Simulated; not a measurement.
# Cd2C2Cl6, a composed functional: a self-consistent calculation at fixed positions

Program: an electronic-structure code (development build), plane waves with its own PAW datasets. The cell is a known structure type with other elements put in, at an estimated volume. It was generated, and needn't be a real material.

## Input

Lengths are in Å, energies in eV and positions fractional. Keys for the starting density, mixing and convergence are left out.

```yaml
crystal:
  lattice:
    - [2.578934, -5.874994, 0.0]
    - [2.578934, -2.37145, -5.375094]
    - [5.402334, 2.37145, 5.375094]
  atoms:
    - { symbol: Cd, position: [0.0, 0.0, 0.0] }
    - { symbol: Cd, position: [0.5, 0.0, 0.5] }
    - { symbol: C, position: [0.75, 0.5, 0.75] }
    - { symbol: C, position: [0.25, 0.5, 0.25] }
    - { symbol: Cl, position: [0.25, 0.5, 0.75] }
    - { symbol: Cl, position: [0.25, 0.0, 0.75] }
    - { symbol: Cl, position: [0.75, 0.0, 0.75] }
    - { symbol: Cl, position: [0.75, 0.5, 0.25] }
    - { symbol: Cl, position: [0.75, 0.0, 0.25] }
    - { symbol: Cl, position: [0.25, 0.0, 0.25] }
kpoints:
  mp_grid: { grid: [2, 2, 2], shift: [0, 0, 0] }
magnetization:
  spin_polarized: false
scf:
  occupations: { method: fermi_dirac }
hamiltonian:
  pseudopotentials: { kind: paw }
  xc: { exchange: pbe, correlation: pbe, exx: { coeff: 0.076 } }
basis:
  ecutwfc: 420
```

## Result

The hybrid ran on the mesh above. Its free energy and density were then corrected to a 4×4×3 mesh, by adding the change that a PBE run showed between the two meshes.

- Free energy: -23479.3054 eV per cell, -2347.9305 eV per atom (its zero depends on the PAW datasets)
- Valence electrons: 90
- k-points at the start of the run: 4
- Spin: not polarised

Electrons near each atom are the smooth valence density's integral over a sphere (radii in Å: Cd 1.40, C 1.06, Cl 1.28). The spheres may overlap, only waves up to 11 Å⁻¹ are summed, and the values aren't ionic charges.

| Atom | Electrons |
|---|---|
| Cd 1 | 18.66 |
| Cd 2 | 18.66 |
| C 3 | 2.70 |
| C 4 | 2.70 |
| Cl 5 | 6.18 |
| Cl 6 | 6.18 |
| Cl 7 | 6.18 |
| Cl 8 | 6.18 |
| Cl 9 | 6.18 |
| Cl 10 | 6.18 |

Long-wave Fourier components of the smooth valence density, as its integral over the cell times exp(-iG·r), in electrons:

| h k l | d, Å | Re | Im |
|---|---|---|---|
| 0 1 0 | 4.922 | 38.5 | 0.00 |
| 1 1 -1 | 4.922 | 38.5 | 0.00 |
| 1 0 1 | 4.922 | 38.5 | 0.00 |
| 0 1 -2 | 3.836 | 26.2 | 0.00 |
| 1 1 1 | 3.836 | 26.2 | 0.00 |
| 1 0 -1 | 3.836 | 26.2 | 0.00 |
| 0 0 2 | 3.535 | -0.96 | 0.00 |
| 1 2 -1 | 3.208 | 24.5 | 0.00 |
| 1 -1 1 | 3.208 | 24.5 | 0.00 |
| 2 1 0 | 3.208 | 24.5 | 0.00 |
| 0 2 -2 | 2.688 | 4.01 | 0.00 |
| 2 2 0 | 2.688 | 4.01 | 0.00 |
| 2 0 0 | 2.688 | 4.01 | 0.00 |
| 0 2 0 | 2.461 | 40.9 | 0.00 |

This state isn't known to be the ground state.
